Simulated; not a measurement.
# Er4Ni4, PBE +U: a self-consistent calculation at fixed positions

Program: an electronic-structure code (development build), plane waves with its own PAW datasets. The cell matches entry 1524409 of the Crystallography Open Database, at 0.978 times its volume per atom.

## Input

Lengths are in Å, energies in eV and positions fractional. Keys for the starting density, mixing and convergence are left out.

```yaml
crystal:
  lattice:
    - [6.93889277, 0.0, 0.0]
    - [0.0, 4.08987671, 0.0]
    - [0.0, 0.0, 5.3704449]
  atoms:
    - { symbol: Er, position: [0.181, 0.25, 0.128] }
    - { symbol: Er, position: [0.319, 0.75, 0.628] }
    - { symbol: Er, position: [0.681, 0.25, 0.372] }
    - { symbol: Er, position: [0.819, 0.75, 0.872] }
    - { symbol: Ni, position: [0.037, 0.25, 0.615] }
    - { symbol: Ni, position: [0.463, 0.75, 0.115] }
    - { symbol: Ni, position: [0.537, 0.25, 0.885] }
    - { symbol: Ni, position: [0.963, 0.75, 0.385] }
kpoints:
  mp_grid: { grid: [3, 5, 4], shift: [0.0, 0.0, 0.0] }
magnetization:
  spin_polarized: true
scf:
  occupations: { method: fermi_dirac }
hamiltonian:
  pseudopotentials: { kind: paw }
  xc: pbe
  hubbard:
    projectors: all-electron-ortho-atomic
    sites:
      - { species: Er, l: f, u: 7.02, j: 0.64 }
      - { species: Ni, l: d, u: 6.57, j: 0.57 }
basis:
  ecutwfc: 420
```

## Result

- Free energy: -71701.0697 eV per cell, -8962.6337 eV per atom (its zero depends on the PAW datasets)
- Energy extrapolated to zero smearing: -71700.9748 eV per cell
- Valence electrons: 160
- k-points at the start of the run: 31 (the crystal's symmetry wasn't imposed)
- Spin: collinear
- Total spin moment of the cell: about 12.6 μB

Electrons near each atom are the smooth valence density's integral over a sphere (radii in Å: Er 1.40, Ni 1.38). The spheres may overlap, only waves up to 11 Å⁻¹ are summed, and the values aren't ionic charges. The spin moments are the program's own, from other spheres that don't overlap.

| Atom | Electrons | Spin moment, μB |
|---|---|---|
| Er 1 | 19.84 | 3.05 |
| Er 2 | 19.84 | 3.05 |
| Er 3 | 19.84 | 3.05 |
| Er 4 | 19.84 | 3.05 |
| Ni 5 | 17.85 | -0.02 |
| Ni 6 | 17.85 | -0.02 |
| Ni 7 | 17.85 | -0.02 |
| Ni 8 | 17.85 | -0.02 |

Long-wave Fourier components of the smooth valence density, as its integral over the cell times exp(-iG·r), in electrons:

| h k l | d, Å | Re | Im |
|---|---|---|---|
| 1 0 1 | 4.247 | -25.6 | 0.00 |
| 1 0 -1 | 4.247 | -25.6 | 0.00 |
| 2 0 0 | 3.469 | 11.9 | 0.00 |
| 0 1 1 | 3.254 | -5.66 | 0.00 |
| 0 1 -1 | 3.254 | 5.66 | 0.00 |
| 1 1 1 | 2.946 | -26.2 | 0.00 |
| 1 1 -1 | 2.946 | -26.2 | 0.00 |
| 1 -1 1 | 2.946 | 26.2 | 0.00 |
| 1 -1 -1 | 2.946 | 26.2 | 0.00 |
| 2 0 1 | 2.914 | -14.8 | 0.00 |
| 2 0 -1 | 2.914 | 14.8 | 0.00 |
| 0 0 2 | 2.685 | 4.30 | 0.00 |
| 2 1 0 | 2.646 | -63.0 | 0.00 |
| 2 -1 0 | 2.646 | 63.0 | 0.00 |

This state isn't known to be the ground state. An open f shell has many self-consistent states, and a run often ends in a higher one.
